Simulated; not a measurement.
# In3Tb3Au3, r2SCAN: a self-consistent calculation at fixed positions

Program: an electronic-structure code (development build), plane waves with its own PAW datasets. The cell is a slab in vacuum. It was generated, and needn't be a real material.

## Input

Lengths are in Å, energies in eV and positions fractional. Keys for the starting density, mixing and convergence are left out.

```yaml
crystal:
  lattice:
    - [7.507882, 0.0, 0.0]
    - [3.946557, -6.480385, 0.0]
    - [0.0, 0.0, 12.979499]
  atoms:
    - { symbol: In, position: [0.736744, 0.241161, 0.069468] }
    - { symbol: In, position: [0.00451, 0.763054, 0.076714] }
    - { symbol: In, position: [0.254154, 0.009882, 0.072778] }
    - { symbol: Tb, position: [0.399007, 0.598185, 0.222253] }
    - { symbol: Tb, position: [0.003018, 0.406278, 0.219265] }
    - { symbol: Tb, position: [0.597173, 0.014613, 0.216172] }
    - { symbol: Au, position: [0.999955, 0.016105, 0.221449] }
    - { symbol: Au, position: [0.324578, 0.341877, 0.080299] }
    - { symbol: Au, position: [0.692568, 0.650009, 0.072167] }
kpoints:
  mp_grid: { grid: [3, 3, 1], shift: [0.5, 0.0, 0.0] }
magnetization:
  spin_polarized: false
scf:
  occupations: { method: fermi_dirac }
  lower_state_search: standard
hamiltonian:
  pseudopotentials: { kind: paw }
  xc: r2scan
basis:
  ecutwfc: 500
```

## Result

- Free energy: -86179.9552 eV per cell, -9575.5506 eV per atom (its zero depends on the PAW datasets)
- Energy extrapolated to zero smearing: -86179.6335 eV per cell
- Valence electrons: 153
- k-points at the start of the run: 5
- Spin: not polarised

Electrons near each atom are the smooth valence density's integral over a sphere (radii in Å: In 1.40, Tb 1.40, Au 1.40). The spheres may overlap, only waves up to 11 Å⁻¹ are summed, and the values aren't ionic charges.

| Atom | Electrons |
|---|---|
| In 1 | 11.51 |
| In 2 | 11.53 |
| In 3 | 11.48 |
| Tb 4 | 16.77 |
| Tb 5 | 16.82 |
| Tb 6 | 16.81 |
| Au 7 | 18.02 |
| Au 8 | 17.97 |
| Au 9 | 17.87 |

Long-wave Fourier components of the smooth valence density, as the integral over the cell of the density times exp(-iG·r), in electrons:

| h k l | d, Å | Re | Im |
|---|---|---|---|
| 0 0 1 | 12.979 | 80.6 | -106 |
| 1 1 0 | 6.580 | 0.55 | 2.41 |
| 0 0 2 | 6.490 | -21.9 | -79.9 |
| 0 1 0 | 6.480 | -0.20 | -4.11 |
| 1 0 0 | 6.412 | 3.11 | -0.26 |
| 1 1 1 | 5.869 | -3.02 | -1.96 |
| 1 1 -1 | 5.869 | -7.06 | 5.27 |
| 0 1 1 | 5.798 | -7.63 | -4.47 |
| 0 1 -1 | 5.798 | -0.77 | 1.19 |
| 1 0 1 | 5.749 | -3.73 | -3.91 |
| 1 0 -1 | 5.749 | -0.93 | 5.97 |
| 1 1 2 | 4.620 | -6.27 | 3.99 |
| 1 1 -2 | 4.620 | -12.3 | -4.90 |
| 0 1 2 | 4.586 | -10.4 | 4.64 |

This state isn't known to be the ground state. Spin polarisation was switched off, and a magnetic state may lie much lower.
